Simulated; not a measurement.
# Ga4Ca2Al4, a composed functional: a self-consistent calculation at fixed positions

Program: an electronic-structure code (development build), plane waves with its own PAW datasets. The cell is a slab in vacuum. It was generated, and needn't be a real material.

## Input

Lengths are in Å, energies in eV and positions fractional. Keys for the starting density, mixing and convergence are left out.

```yaml
crystal:
  lattice:
    - [4.291464, 0.0, 0.0]
    - [-0.05818, 4.161244, 0.0]
    - [0.0, 0.0, 26.57458934]
  atoms:
    - { symbol: Ga, position: [0.583978, 0.419762, 0.36327345] }
    - { symbol: Ga, position: [0.141949, 0.863417, 0.56513015] }
    - { symbol: Ga, position: [0.093303, 0.91824, 0.47925083] }
    - { symbol: Ga, position: [0.677861, 0.372446, 0.68014558] }
    - { symbol: Ca, position: [0.06381, 0.980961, 0.31985443] }
    - { symbol: Ca, position: [0.629865, 0.394305, 0.52170951] }
    - { symbol: Al, position: [0.593027, 0.939582, 0.42070435] }
    - { symbol: Al, position: [0.143997, 0.37234, 0.62509623] }
    - { symbol: Al, position: [0.08096, 0.428337, 0.42073009] }
    - { symbol: Al, position: [0.636231, 0.874622, 0.62718985] }
kpoints:
  mp_grid: { grid: [4, 4, 1], shift: [0.5, 0.0, 0.0] }
magnetization:
  spin_polarized: false
scf:
  occupations: { method: fermi_dirac }
  lower_state_search: "off"
hamiltonian:
  pseudopotentials: { kind: paw }
  xc: { exchange: r2scan, correlation: pbe }
efield:
  axis: 3
  dipole_correction: true
  amplitude: -0.153
basis:
  ecutwfc: 500
```

## Result

- Free energy: -20964.8801 eV per cell, -2096.4880 eV per atom (its zero depends on the PAW datasets)
- Energy extrapolated to zero smearing: -20964.8171 eV per cell
- Valence electrons: 84
- k-points at the start of the run: 8
- Spin: not polarised

Electrons near each atom are the smooth valence density's integral over a sphere (radii in Å: Ga 1.40, Ca 1.40, Al 1.40). The spheres may overlap, only waves up to 11 Å⁻¹ are summed, and the values aren't ionic charges.

| Atom | Electrons |
|---|---|
| Ga 1 | 12.22 |
| Ga 2 | 12.31 |
| Ga 3 | 12.37 |
| Ga 4 | 12.07 |
| Ca 5 | 8.33 |
| Ca 6 | 8.45 |
| Al 7 | 2.15 |
| Al 8 | 2.08 |
| Al 9 | 2.15 |
| Al 10 | 2.08 |

Long-wave Fourier components of the smooth valence density, as its integral over the cell times exp(-iG·r), in electrons:

| h k l | d, Å | Re | Im |
|---|---|---|---|
| 0 0 1 | 26.575 | -61.9 | -0.80 |
| 0 0 2 | 13.287 | 17.0 | 0.76 |
| 0 0 3 | 8.858 | 10.5 | 1.46 |
| 0 0 4 | 6.644 | -4.51 | -6.50 |
| 0 0 5 | 5.315 | -15.7 | 12.0 |
| 0 0 6 | 4.429 | 22.2 | -12.9 |
| 1 0 0 | 4.291 | 3.17 | 3.34 |
| 1 0 1 | 4.236 | -9.95 | -0.26 |
| 1 0 -1 | 4.236 | 0.15 | 3.99 |
| 0 1 0 | 4.161 | 0.79 | -3.16 |
| 0 1 1 | 4.111 | -2.14 | -6.70 |
| 0 1 -1 | 4.111 | -5.43 | 2.92 |
| 1 0 2 | 4.083 | 9.70 | -13.3 |
| 1 0 -2 | 4.083 | 8.04 | -9.68 |

This state isn't known to be the ground state.
